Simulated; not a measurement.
# SnDyLi2S4, r2SCAN: a self-consistent calculation at fixed positions

Program: an electronic-structure code (development build), plane waves with its own PAW datasets. The cell is a known structure type with other elements put in, at an estimated volume. It was generated, and needn't be a real material.

## Input

Lengths are in Å, energies in eV and positions fractional. Keys for the starting density, mixing and convergence are left out.

```yaml
crystal:
  lattice:
    - [-3.279263, 3.279263, 3.899265]
    - [3.279263, -3.279263, 3.899265]
    - [3.279263, 3.279263, -3.899265]
  atoms:
    - { symbol: Sn, position: [0.0, 0.0, 0.0] }
    - { symbol: Dy, position: [0.5, 0.5, 0.0] }
    - { symbol: Li, position: [0.25, 0.75, 0.5] }
    - { symbol: Li, position: [0.75, 0.25, 0.5] }
    - { symbol: S, position: [0.03526, 0.03526, 0.4132] }
    - { symbol: S, position: [0.96474, 0.37794, 0.0] }
    - { symbol: S, position: [0.62206, 0.62206, 0.5868] }
    - { symbol: S, position: [0.37794, 0.96474, 0.0] }
kpoints:
  mp_grid: { grid: [4, 4, 4], shift: [0.0, 0.0, 0.0] }
magnetization:
  spin_polarized: false
scf:
  occupations: { method: gaussian, width: 0.0126 }
  lower_state_search: standard
hamiltonian:
  pseudopotentials: { kind: paw }
  xc: r2scan
basis:
  ecutwfc: 500
```

## Result

- Free energy: -20695.9155 eV per cell, -2586.9894 eV per atom (its zero depends on the PAW datasets)
- Energy extrapolated to zero smearing: -20695.9130 eV per cell
- Valence electrons: 64
- k-points at the start of the run: 36 (the crystal's symmetry wasn't imposed)
- Spin: not polarised

Electrons near each atom are the smooth valence density's integral over a sphere (radii in Å: Sn 1.40, Dy 1.40, Li 1.40, S 1.32). The spheres may overlap, only waves up to 11 Å⁻¹ are summed, and the values aren't ionic charges.

| Atom | Electrons |
|---|---|
| Sn 1 | 12.56 |
| Dy 2 | 17.75 |
| Li 3 | 2.88 |
| Li 4 | 2.88 |
| S 5 | 5.45 |
| S 6 | 5.46 |
| S 7 | 5.45 |
| S 8 | 5.46 |

Long-wave Fourier components of the smooth valence density, as its integral over the cell times exp(-iG·r), in electrons:

| h k l | d, Å | Re | Im |
|---|---|---|---|
| 0 1 0 | 5.019 | -2.99 | 0.00 |
| 0 1 -1 | 5.019 | -2.99 | 0.00 |
| 1 0 0 | 5.019 | -2.99 | 0.00 |
| 1 0 -1 | 5.019 | -2.99 | 0.00 |
| 1 -1 0 | 4.638 | 23.2 | 0.00 |
| 0 0 1 | 4.638 | 23.3 | 0.00 |
| 1 1 -1 | 3.899 | 11.9 | 0.00 |
| 1 -1 1 | 3.279 | 15.4 | 0.00 |
| 1 -1 -1 | 3.279 | 15.4 | 0.00 |
| 1 1 -2 | 2.985 | 24.1 | -8.31 |
| 2 0 -1 | 2.985 | 24.1 | 8.32 |
| 0 2 -1 | 2.985 | 24.1 | 8.32 |
| 1 1 0 | 2.985 | 24.1 | -8.31 |
| 0 1 1 | 2.745 | -5.46 | -4.08 |

This state isn't known to be the ground state.
